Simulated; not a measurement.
# Se2Sc2, a composed functional: a self-consistent calculation at fixed positions

Program: an electronic-structure code (development build), plane waves with its own PAW datasets. The cell is strained, with displaced atoms. It was generated, and needn't be a real material.

## Input

Lengths are in Å, energies in eV and positions fractional. Keys for the starting density, mixing and convergence are left out.

```yaml
crystal:
  lattice:
    - [-2.643428, -0.012359, 2.642886]
    - [2.623717, 0.046214, 2.623175]
    - [0.058574, 5.408786, 0.033855]
  atoms:
    - { symbol: Se, position: [0.006111, 0.049319, 0.488953] }
    - { symbol: Se, position: [0.518021, 0.578345, 0.982673] }
    - { symbol: Sc, position: [0.96267, 0.030972, 0.023198] }
    - { symbol: Sc, position: [0.532024, 0.494937, 0.492246] }
kpoints:
  mp_grid: { grid: [5, 5, 4], shift: [0.5, 0.0, 0.5] }
magnetization:
  spin_polarized: false
scf:
  occupations: { method: methfessel_paxton, width: 0.058 }
  lower_state_search: "off"
hamiltonian:
  pseudopotentials: { kind: paw }
  xc: { exchange: { rpbe: 0.61, slater: 0.39 }, correlation: pbe }
basis:
  ecutwfc: 420
```

## Result

- Free energy: -15077.7308 eV per cell, -3769.4327 eV per atom (its zero depends on the PAW datasets)
- Energy extrapolated to zero smearing: -15077.7307 eV per cell
- Valence electrons: 54
- k-points at the start of the run: 50
- Spin: not polarised

Electrons near each atom are the smooth valence density's integral over a sphere (radii in Å: Se 1.40, Sc 1.40). The spheres may overlap, only waves up to 11 Å⁻¹ are summed, and the values aren't ionic charges.

| Atom | Electrons |
|---|---|
| Se 1 | 15.40 |
| Se 2 | 15.39 |
| Sc 3 | 9.84 |
| Sc 4 | 9.81 |

Long-wave Fourier components of the smooth valence density, as the integral over the cell of the density times exp(-iG·r), in electrons:

| h k l | d, Å | Re | Im |
|---|---|---|---|
| 0 0 1 | 5.407 | -0.13 | -1.21 |
| 1 0 0 | 3.738 | 0.01 | 4.21 |
| 0 1 0 | 3.709 | 0.75 | 0.37 |
| 0 1 1 | 3.094 | -8.52 | 5.21 |
| 1 0 -1 | 3.084 | -9.57 | 4.50 |
| 1 0 1 | 3.066 | -9.30 | -0.71 |
| 0 1 -1 | 3.024 | -6.43 | 9.93 |
| 0 0 2 | 2.704 | 31.2 | 2.47 |
| 1 -1 0 | 2.633 | 29.3 | 7.37 |
| 1 1 0 | 2.633 | 28.6 | -9.73 |
| 1 -1 -1 | 2.388 | -0.74 | 4.81 |
| 1 1 1 | 2.379 | -0.78 | -1.77 |
| 1 1 -1 | 2.355 | -1.42 | -0.22 |
| 1 -1 1 | 2.347 | -0.63 | 3.50 |

This state isn't known to be the ground state.
